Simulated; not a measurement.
# F4Cu4O4H4, PBE +U: a self-consistent calculation at fixed positions

Program: an electronic-structure code (development build), plane waves with its own PAW datasets. The cell is strained, with displaced atoms. It was generated, and needn't be a real material.

## Input

Lengths are in Å, energies in eV and positions fractional. Keys for the starting density, mixing and convergence are left out.

```yaml
crystal:
  lattice:
    - [5.311044, 0.015623, -0.049049]
    - [0.018791, 6.291861, -0.02971]
    - [-2.0214, -0.027599, 4.672781]
  atoms:
    - { symbol: F, position: [0.351514, 0.377478, 0.729817] }
    - { symbol: F, position: [0.10608, 0.885355, 0.265534] }
    - { symbol: F, position: [0.628456, 0.610044, 0.264611] }
    - { symbol: F, position: [0.881006, 0.100876, 0.727685] }
    - { symbol: Cu, position: [0.215802, 0.134585, 0.953688], spin: 1.0 }
    - { symbol: Cu, position: [0.258396, 0.627783, 0.023044], spin: 1.0 }
    - { symbol: Cu, position: [0.722161, 0.877031, 0.024912], spin: 1.0 }
    - { symbol: Cu, position: [0.764584, 0.397801, 0.015458], spin: 1.0 }
    - { symbol: O, position: [0.14987, 0.357893, 0.145667] }
    - { symbol: O, position: [0.33662, 0.862253, 0.823181] }
    - { symbol: O, position: [0.824309, 0.662977, 0.82639] }
    - { symbol: O, position: [0.671668, 0.130414, 0.178059] }
    - { symbol: H, position: [0.208766, 0.376997, 0.387985] }
    - { symbol: H, position: [0.274403, 0.865832, 0.60006] }
    - { symbol: H, position: [0.775005, 0.633504, 0.608218] }
    - { symbol: H, position: [0.702709, 0.145425, 0.37768] }
kpoints:
  mp_grid: { grid: [4, 3, 4], shift: [0.5, 0.0, 0.0] }
magnetization:
  spin_polarized: true
scf:
  occupations: { method: fermi_dirac }
hamiltonian:
  pseudopotentials: { kind: paw }
  xc: pbe
  hubbard:
    projectors: all-electron-ortho-atomic
    sites: [{ species: Cu, l: d, u_eff: 2.34 }]
basis:
  ecutwfc: 420
```

## Result

- Free energy: -32060.8252 eV per cell, -2003.8016 eV per atom (its zero depends on the PAW datasets)
- Energy extrapolated to zero smearing: -32060.8221 eV per cell
- Valence electrons: 132
- k-points at the start of the run: 24
- Spin: collinear
- Total spin moment of the cell: about 0.0 μB

Electrons near each atom are the smooth valence density's integral over a sphere (radii in Å: F 0.96, Cu 1.40, O 0.95, H 0.66). The spheres may overlap, only waves up to 11 Å⁻¹ are summed, and the values aren't ionic charges. The spin moments are the program's own, from other spheres that don't overlap.

| Atom | Electrons | Spin moment, μB |
|---|---|---|
| F 1 | 6.69 | -0.03 |
| F 2 | 6.70 | 0.05 |
| F 3 | 6.74 | -0.05 |
| F 4 | 6.79 | 0.08 |
| Cu 5 | 19.57 | 0.63 |
| Cu 6 | 18.94 | -0.63 |
| Cu 7 | 19.48 | 0.63 |
| Cu 8 | 18.79 | -0.62 |
| O 9 | 5.81 | -0.07 |
| O 10 | 5.84 | 0.04 |
| O 11 | 5.80 | -0.06 |
| O 12 | 5.89 | 0.03 |
| H 13 | 0.70 | 0.01 |
| H 14 | 0.87 | 0.00 |
| H 15 | 0.87 | 0.00 |
| H 16 | 1.06 | 0.00 |

Long-wave Fourier components of the smooth valence density, as its integral over the cell times exp(-iG·r), in electrons:

| h k l | d, Å | Re | Im |
|---|---|---|---|
| 0 1 0 | 6.292 | -0.55 | 1.88 |
| 1 0 0 | 4.855 | 3.07 | 0.56 |
| 0 0 1 | 4.654 | 70.8 | -1.43 |
| 1 0 -1 | 4.356 | -6.79 | -0.81 |
| 1 1 0 | 3.847 | 2.70 | -5.77 |
| 1 -1 0 | 3.841 | 9.29 | 6.45 |
| 0 1 -1 | 3.758 | -8.99 | -3.30 |
| 0 1 1 | 3.725 | 3.94 | 5.92 |
| 1 1 -1 | 3.599 | -9.56 | -1.60 |
| 1 -1 -1 | 3.564 | -4.47 | -0.31 |
| 0 2 0 | 3.146 | 1.50 | 0.17 |
| 1 0 1 | 2.834 | 8.55 | 1.26 |
| 1 2 0 | 2.642 | -23.9 | 4.81 |
| 1 -2 0 | 2.638 | 23.9 | 8.49 |

This state isn't known to be the ground state.
